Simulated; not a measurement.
# CdAu, PBE: a self-consistent calculation at fixed positions

Program: an electronic-structure code (development build), plane waves with its own PAW datasets. The cell is a known structure type with other elements put in, then strained and with its atoms displaced. It was generated, and needn't be a real material.

## Input

Lengths are in Å, energies in eV and positions fractional. Keys for the starting density, mixing and convergence are left out.

```yaml
crystal:
  lattice:
    - [3.161908, -0.075492, -0.06124]
    - [-0.075492, 3.004619, 0.062813]
    - [-0.073445, 0.075332, 3.735643]
  atoms:
    - { symbol: Cd, position: [0.995564, 0.99551, 0.005173] }
    - { symbol: Au, position: [0.495526, 0.484652, 0.500347] }
kpoints:
  mp_grid: { grid: [6, 6, 5], shift: [0.5, 0.5, 0.0] }
magnetization:
  spin_polarized: false
scf:
  occupations: { method: fermi_dirac }
  lower_state_search: "off"
hamiltonian:
  pseudopotentials: { kind: paw }
  xc: pbe
basis:
  ecutwfc: 420
```

## Result

- Free energy: -21404.0091 eV per cell, -10702.0045 eV per atom (its zero depends on the PAW datasets)
- Energy extrapolated to zero smearing: -21404.0022 eV per cell
- Valence electrons: 39
- k-points at the start of the run: 90
- Spin: not polarised

Electrons near each atom are the smooth valence density's integral over a sphere (radii in Å: Cd 1.40, Au 1.40). The spheres may overlap, only waves up to 11 Å⁻¹ are summed, and the values aren't ionic charges.

| Atom | Electrons |
|---|---|
| Cd 1 | 18.88 |
| Au 2 | 17.91 |

Long-wave Fourier components of the smooth valence density, as its integral over the cell times exp(-iG·r), in electrons:

| h k l | d, Å | Re | Im |
|---|---|---|---|
| 0 0 1 | 3.731 | 1.46 | -0.47 |
| 1 0 0 | 3.157 | 1.67 | 0.04 |
| 0 1 0 | 3.000 | 1.78 | -0.75 |
| 1 0 -1 | 2.456 | 20.9 | 0.98 |
| 0 1 1 | 2.385 | 20.2 | 0.81 |
| 1 0 1 | 2.367 | 20.1 | 0.18 |
| 0 1 -1 | 2.294 | 19.3 | 1.50 |
| 1 -1 0 | 2.229 | 18.8 | -0.57 |
| 1 1 0 | 2.125 | 17.6 | 1.52 |
| 1 -1 -1 | 1.962 | 2.22 | 0.74 |
| 1 -1 1 | 1.868 | 2.23 | 0.16 |
| 0 0 2 | 1.866 | 14.6 | -0.57 |
| 1 1 1 | 1.849 | 2.27 | -0.55 |
| 1 1 -1 | 1.844 | 2.24 | -0.04 |

This state isn't known to be the ground state.
